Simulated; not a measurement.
# Cu4Pb2O4, a composed functional: a self-consistent calculation at fixed positions

Program: an electronic-structure code (development build), plane waves with its own PAW datasets. The cell is strained, with displaced atoms. It was generated, and needn't be a real material.

## Input

Lengths are in Å, energies in eV and positions fractional. Keys for the starting density, mixing and convergence are left out.

```yaml
crystal:
  lattice:
    - [4.222253, 4.259794, 0.001304]
    - [4.221176, -4.258725, 0.003771]
    - [4.179603, 0.001846, -4.544422]
  atoms:
    - { symbol: Cu, position: [0.96088, 0.990455, 0.00516] }
    - { symbol: Cu, position: [0.978536, 0.980153, 0.527326] }
    - { symbol: Pb, position: [0.349077, 0.651784, 0.721397] }
    - { symbol: Pb, position: [0.619165, 0.354163, 0.270409] }
    - { symbol: O, position: [0.349716, 0.979648, 0.804515] }
    - { symbol: O, position: [0.98945, 0.64646, 0.738522] }
    - { symbol: O, position: [0.662101, 0.989645, 0.204573] }
    - { symbol: O, position: [0.971425, 0.349757, 0.359719] }
    - { symbol: Cu, position: [0.503103, 0.947394, 0.017774] }
    - { symbol: Cu, position: [0.986141, 0.534886, 0.468614] }
kpoints:
  mp_grid: { grid: [2, 2, 3], shift: [0, 0, 0] }
magnetization:
  spin_polarized: false
scf:
  occupations: { method: fermi_dirac, width: 0.0121 }
hamiltonian:
  pseudopotentials: { kind: paw }
  xc: { preset: r2scan0, exx: 0.078 }
basis:
  ecutwfc: 500
```

## Result

The hybrid ran on the mesh above. Its free energy and density were then corrected to a 4×4×4 mesh, by adding the change that an r2SCAN run showed between the two meshes.

- Free energy: -52631.0599 eV per cell, -5263.1060 eV per atom (its zero depends on the PAW datasets)
- Valence electrons: 128
- k-points at the start of the run: 8
- Spin: not polarised

Electrons near each atom are the smooth valence density's integral over a sphere (radii in Å: Cu 1.40, Pb 1.40, O 0.95). The spheres may overlap, only waves up to 11 Å⁻¹ are summed, and the values aren't ionic charges.

| Atom | Electrons |
|---|---|
| Cu 1 | 19.37 |
| Cu 2 | 18.80 |
| Pb 3 | 11.99 |
| Pb 4 | 11.82 |
| O 5 | 5.66 |
| O 6 | 5.73 |
| O 7 | 5.85 |
| O 8 | 5.86 |
| Cu 9 | 18.78 |
| Cu 10 | 19.58 |

Long-wave Fourier components of the smooth valence density, as the integral over the cell of the density times exp(-iG·r), in electrons:

| h k l | d, Å | Re | Im |
|---|---|---|---|
| 0 1 0 | 5.023 | 25.0 | 13.6 |
| 1 0 0 | 5.022 | 24.0 | 8.39 |
| 1 0 1 | 4.992 | -12.4 | 4.04 |
| 0 1 1 | 4.989 | 16.2 | 6.41 |
| 0 0 1 | 4.547 | -3.13 | -1.74 |
| 1 -1 0 | 4.259 | -15.3 | 3.52 |
| 1 1 1 | 4.221 | -0.73 | 1.95 |
| 1 -1 1 | 3.109 | -0.71 | 13.7 |
| 1 1 0 | 3.109 | 5.17 | 5.99 |
| 1 -1 -1 | 3.108 | 2.90 | 6.18 |
| 1 1 2 | 3.079 | 1.50 | -9.00 |
| 2 0 1 | 2.999 | -25.9 | -4.52 |
| 0 2 1 | 2.998 | 23.8 | 8.94 |
| 0 1 -1 | 2.713 | 48.0 | 0.00 |

This state isn't known to be the ground state.
